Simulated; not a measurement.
# Na4O8Pd2Ge2, PBE: a self-consistent calculation at fixed positions

Program: an electronic-structure code (development build), plane waves with its own PAW datasets. The cell is a known structure type with other elements put in, then strained and with its atoms displaced. It was generated, and needn't be a real material.

## Input

Lengths are in Å, energies in eV and positions fractional. Keys for the starting density, mixing and convergence are left out.

```yaml
crystal:
  lattice:
    - [5.239004, 0.091285, -0.100068]
    - [0.12198, 7.161322, 0.007173]
    - [-0.105292, 0.005587, 5.32817]
  atoms:
    - { symbol: Na, position: [0.47642, 0.255726, 0.315821] }
    - { symbol: Na, position: [0.989009, 0.753928, 0.677003] }
    - { symbol: O, position: [0.91451, 0.21648, 0.384662] }
    - { symbol: O, position: [0.424743, 0.72476, 0.61208] }
    - { symbol: O, position: [0.424326, 0.557791, 0.162348] }
    - { symbol: O, position: [0.921793, 0.056804, 0.833514] }
    - { symbol: O, position: [0.375355, 0.950758, 0.200714] }
    - { symbol: O, position: [0.872663, 0.452701, 0.797353] }
    - { symbol: Na, position: [0.981506, 0.491524, 0.187628] }
    - { symbol: Na, position: [0.483245, 0.985518, 0.819629] }
    - { symbol: Pd, position: [0.997566, 0.999443, 0.184981] }
    - { symbol: Pd, position: [0.490303, 0.500268, 0.820529] }
    - { symbol: O, position: [0.823205, 0.77844, 0.291846] }
    - { symbol: O, position: [0.337451, 0.266131, 0.697083] }
    - { symbol: Ge, position: [0.0065, 0.235936, 0.690584] }
    - { symbol: Ge, position: [0.521843, 0.752089, 0.318696] }
kpoints:
  mp_grid: { grid: [4, 3, 4], shift: [0.5, 0.5, 0.5] }
magnetization:
  spin_polarized: false
scf:
  occupations: { method: fermi_dirac }
  lower_state_search: "off"
hamiltonian:
  pseudopotentials: { kind: paw }
  xc: pbe
basis:
  ecutwfc: 420
```

## Result

- Free energy: -33015.1867 eV per cell, -2063.4492 eV per atom (its zero depends on the PAW datasets)
- Energy extrapolated to zero smearing: -33014.9189 eV per cell
- Valence electrons: 148
- k-points at the start of the run: 24
- Spin: not polarised

Electrons near each atom are the smooth valence density's integral over a sphere (radii in Å: Na 1.40, O 0.95, Pd 1.40, Ge 1.40). The spheres may overlap, only waves up to 11 Å⁻¹ are summed, and the values aren't ionic charges.

| Atom | Electrons |
|---|---|
| Na 1 | 8.49 |
| Na 2 | 8.47 |
| O 3 | 5.86 |
| O 4 | 5.86 |
| O 5 | 5.84 |
| O 6 | 5.96 |
| O 7 | 5.83 |
| O 8 | 5.74 |
| Na 9 | 8.55 |
| Na 10 | 8.63 |
| Pd 11 | 17.89 |
| Pd 12 | 17.79 |
| O 13 | 5.94 |
| O 14 | 5.79 |
| Ge 15 | 15.95 |
| Ge 16 | 16.27 |

Long-wave Fourier components of the smooth valence density, as its integral over the cell times exp(-iG·r), in electrons:

| h k l | d, Å | Re | Im |
|---|---|---|---|
| 0 1 0 | 7.158 | 1.90 | 0.53 |
| 0 0 1 | 5.325 | 0.36 | -0.36 |
| 1 0 0 | 5.234 | -0.55 | 0.59 |
| 1 1 0 | 4.296 | 15.2 | -18.7 |
| 0 1 1 | 4.279 | 14.5 | -15.3 |
| 0 1 -1 | 4.266 | -16.2 | 14.4 |
| 1 -1 0 | 4.157 | 22.1 | 16.7 |
| 1 0 -1 | 3.808 | -3.76 | 0.62 |
| 1 0 1 | 3.662 | 3.23 | -1.43 |
| 0 2 0 | 3.579 | 2.28 | -0.37 |
| 1 1 -1 | 3.394 | 6.76 | 1.25 |
| 1 -1 -1 | 3.330 | 3.64 | -4.47 |
| 1 1 1 | 3.296 | 7.02 | 5.26 |
| 1 -1 1 | 3.226 | 2.69 | -6.06 |

This state isn't known to be the ground state.
